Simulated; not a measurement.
# S4N4C4Ca2, r2SCAN: a self-consistent calculation at fixed positions

Program: an electronic-structure code (development build), plane waves with its own PAW datasets. The cell is disordered. It was generated, and needn't be a real material.

## Input

Lengths are in Å, energies in eV and positions fractional. Keys for the starting density, mixing and convergence are left out.

```yaml
crystal:
  lattice:
    - [6.797476, 0.299839, -0.393583]
    - [0.510104, 6.041549, -0.111733]
    - [0.997166, -0.351068, 5.922849]
  atoms:
    - { symbol: S, position: [0.890057, 0.742898, 0.419795] }
    - { symbol: S, position: [0.505493, 0.803095, 0.51219] }
    - { symbol: S, position: [0.247192, 0.518085, 0.314369] }
    - { symbol: S, position: [0.618523, 0.528289, 0.142751] }
    - { symbol: "N", position: [0.408658, 0.058895, 0.244116] }
    - { symbol: "N", position: [0.176105, 0.921649, 0.443388] }
    - { symbol: "N", position: [0.811209, 0.168648, 0.059992] }
    - { symbol: "N", position: [0.120095, 0.204392, 0.067468] }
    - { symbol: C, position: [0.426239, 0.765682, 0.911059] }
    - { symbol: C, position: [0.685341, 0.935031, 0.844278] }
    - { symbol: C, position: [0.017872, 0.097367, 0.750915] }
    - { symbol: C, position: [0.949539, 0.359899, 0.518465] }
    - { symbol: Ca, position: [0.502493, 0.321896, 0.66851] }
    - { symbol: Ca, position: [0.029774, 0.640398, 0.902874] }
kpoints:
  mp_grid: { grid: [3, 3, 3], shift: [0.0, 0.0, 0.5] }
magnetization:
  spin_polarized: false
scf:
  occupations: { method: methfessel_paxton, width: 0.0765 }
  lower_state_search: "off"
hamiltonian:
  pseudopotentials: { kind: paw }
  xc: r2scan
basis:
  ecutwfc: 500
```

## Result

- Free energy: -9777.8438 eV per cell, -698.4174 eV per atom (its zero depends on the PAW datasets)
- Energy extrapolated to zero smearing: -9777.8435 eV per cell
- Valence electrons: 80
- k-points at the start of the run: 14
- Spin: not polarised

Electrons near each atom are the smooth valence density's integral over a sphere (radii in Å: S 1.32, N 1.02, C 1.06, Ca 1.40). The spheres may overlap, only waves up to 11 Å⁻¹ are summed, and the values aren't ionic charges.

| Atom | Electrons |
|---|---|
| S 1 | 5.00 |
| S 2 | 5.01 |
| S 3 | 4.97 |
| S 4 | 5.01 |
| N 5 | 4.16 |
| N 6 | 4.23 |
| N 7 | 4.20 |
| N 8 | 4.19 |
| C 9 | 3.07 |
| C 10 | 3.07 |
| C 11 | 3.01 |
| C 12 | 3.03 |
| Ca 13 | 8.22 |
| Ca 14 | 8.26 |

Long-wave Fourier components of the smooth valence density, as the integral over the cell of the density times exp(-iG·r), in electrons:

| h k l | d, Å | Re | Im |
|---|---|---|---|
| 1 0 0 | 6.714 | 0.75 | -2.75 |
| 0 1 0 | 5.996 | -1.05 | 2.12 |
| 0 0 1 | 5.965 | 0.58 | 0.36 |
| 1 1 0 | 4.810 | -0.05 | 0.78 |
| 1 0 1 | 4.738 | 0.82 | 3.77 |
| 0 1 -1 | 4.402 | -1.38 | -2.63 |
| 1 0 -1 | 4.224 | 9.27 | 3.33 |
| 1 -1 0 | 4.197 | -1.43 | -2.10 |
| 0 1 1 | 4.075 | -0.34 | -2.56 |
| 1 1 1 | 3.783 | -6.68 | 3.01 |
| 1 1 -1 | 3.707 | 6.66 | -2.11 |
| 1 -1 1 | 3.656 | -2.19 | 5.65 |
| 2 0 0 | 3.357 | 13.5 | -2.33 |
| 1 -1 -1 | 3.245 | -2.63 | 5.82 |

This state isn't known to be the ground state.
